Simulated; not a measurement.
# ErZn, r2SCAN: a self-consistent calculation at fixed positions

Program: an electronic-structure code (development build), plane waves with its own PAW datasets. The system is an isolated atom, molecule or cluster in a periodic box.

## Input

Lengths are in Å, energies in eV and positions fractional. Keys for the starting density, mixing and convergence are left out.

```yaml
crystal:
  lattice:
    - [9.123213, 0.0, 0.0]
    - [0.0, 12.292808, 0.0]
    - [0.0, 0.0, 15.226663]
  atoms:
    - { symbol: Er, position: [0.395816, 0.268435, 0.334032] }
    - { symbol: Zn, position: [0.410791, 0.413297, 0.097588] }
kpoints:
  mp_grid: { grid: [1, 1, 1], shift: [0.0, 0.0, 0.0] }
magnetization:
  spin_polarized: false
scf:
  occupations: { method: cold, width: 0.0101 }
hamiltonian:
  pseudopotentials: { kind: paw }
  xc: r2scan
basis:
  ecutwfc: 500
```

## Result

- Free energy: -15418.3903 eV per cell, -7709.1951 eV per atom (its zero depends on the PAW datasets)
- Energy extrapolated to zero smearing: -15418.3878 eV per cell
- Valence electrons: 34
- k-points at the start of the run: 1
- Spin: not polarised

Electrons near each atom are the smooth valence density's integral over a sphere (radii in Å: Er 1.40, Zn 1.40). The spheres may overlap, only waves up to 11 Å⁻¹ are summed, and the values aren't ionic charges.

| Atom | Electrons |
|---|---|
| Er 1 | 19.87 |
| Zn 2 | 10.83 |

Long-wave Fourier components of the smooth valence density, as its integral over the cell times exp(-iG·r), in electrons:

| h k l | d, Å | Re | Im |
|---|---|---|---|
| 0 0 1 | 15.227 | -1.17 | -25.3 |
| 0 1 0 | 12.293 | -12.4 | -27.1 |
| 0 1 1 | 9.565 | -28.0 | 13.2 |
| 0 1 -1 | 9.565 | 14.4 | -2.20 |
| 1 0 0 | 9.123 | -26.0 | -18.6 |
| 1 0 1 | 7.826 | -13.8 | 20.6 |
| 1 0 -1 | 7.826 | 14.3 | -18.0 |
| 0 0 2 | 7.613 | -6.11 | 6.97 |
| 1 1 0 | 7.326 | -5.24 | 27.1 |
| 1 -1 0 | 7.326 | 25.1 | -14.1 |
| 1 1 1 | 6.602 | 29.3 | 5.40 |
| 1 1 -1 | 6.602 | -11.1 | -6.30 |
| 1 -1 1 | 6.602 | -9.94 | -10.9 |
| 1 -1 -1 | 6.602 | 14.2 | 25.3 |

This state isn't known to be the ground state.
